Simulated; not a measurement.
# Ba2YC6Ni, r2SCAN: a self-consistent calculation at fixed positions

Program: an electronic-structure code (development build), plane waves with its own PAW datasets. The cell is a known structure type with other elements put in, at an estimated volume. It was generated, and needn't be a real material.

## Input

Lengths are in Å, energies in eV and positions fractional. Keys for the starting density, mixing and convergence are left out.

```yaml
crystal:
  lattice:
    - [0.0, 4.01936, 4.01936]
    - [4.01936, 0.0, 4.01936]
    - [4.01936, 4.01936, 0.0]
  atoms:
    - { symbol: Ba, position: [0.25, 0.25, 0.25] }
    - { symbol: Ba, position: [0.75, 0.75, 0.75] }
    - { symbol: "Y", position: [0.5, 0.5, 0.5] }
    - { symbol: C, position: [0.75, 0.25, 0.25] }
    - { symbol: C, position: [0.25, 0.75, 0.25] }
    - { symbol: C, position: [0.25, 0.75, 0.75] }
    - { symbol: C, position: [0.75, 0.25, 0.75] }
    - { symbol: C, position: [0.25, 0.25, 0.75] }
    - { symbol: C, position: [0.75, 0.75, 0.25] }
    - { symbol: Ni, position: [0.0, 0.0, 0.0] }
kpoints:
  mp_grid: { grid: [4, 4, 4], shift: [0.0, 0.0, 0.0] }
magnetization:
  spin_polarized: false
scf:
  occupations: { method: gaussian, width: 0.012 }
  lower_state_search: "off"
hamiltonian:
  pseudopotentials: { kind: paw }
  xc: r2scan
basis:
  ecutwfc: 500
```

## Result

- Free energy: -23122.7732 eV per cell, -2312.2773 eV per atom (its zero depends on the PAW datasets)
- Energy extrapolated to zero smearing: -23122.7722 eV per cell
- Valence electrons: 73
- k-points at the start of the run: 8
- Spin: not polarised

Electrons near each atom are the smooth valence density's integral over a sphere (radii in Å: Ba 1.40, Y 1.40, C 1.06, Ni 1.38). The spheres may overlap, only waves up to 11 Å⁻¹ are summed, and the values aren't ionic charges.

| Atom | Electrons |
|---|---|
| Ba 1 | 7.55 |
| Ba 2 | 7.55 |
| Y 3 | 10.71 |
| C 4 | 3.54 |
| C 5 | 3.54 |
| C 6 | 3.54 |
| C 7 | 3.54 |
| C 8 | 3.54 |
| C 9 | 3.54 |
| Ni 10 | 18.53 |

Long-wave Fourier components of the smooth valence density, as its integral over the cell times exp(-iG·r), in electrons:

| h k l | d, Å | Re | Im |
|---|---|---|---|
| 0 0 1 | 4.641 | 7.78 | 0.00 |
| 0 1 0 | 4.641 | 7.78 | 0.00 |
| 1 0 0 | 4.641 | 7.78 | 0.00 |
| 1 1 1 | 4.641 | 7.78 | 0.00 |
| 0 1 1 | 4.019 | 17.6 | 0.00 |
| 1 0 1 | 4.019 | 17.6 | 0.00 |
| 1 1 0 | 4.019 | 17.6 | 0.00 |
| 0 1 -1 | 2.842 | 20.1 | 0.00 |
| 1 0 -1 | 2.842 | 20.1 | 0.00 |
| 1 1 2 | 2.842 | 20.1 | 0.00 |
| 1 2 1 | 2.842 | 20.1 | 0.00 |
| 1 -1 0 | 2.842 | 20.1 | 0.00 |
| 2 1 1 | 2.842 | 20.1 | 0.00 |
| 0 1 2 | 2.424 | 7.99 | 0.00 |

This state isn't known to be the ground state.
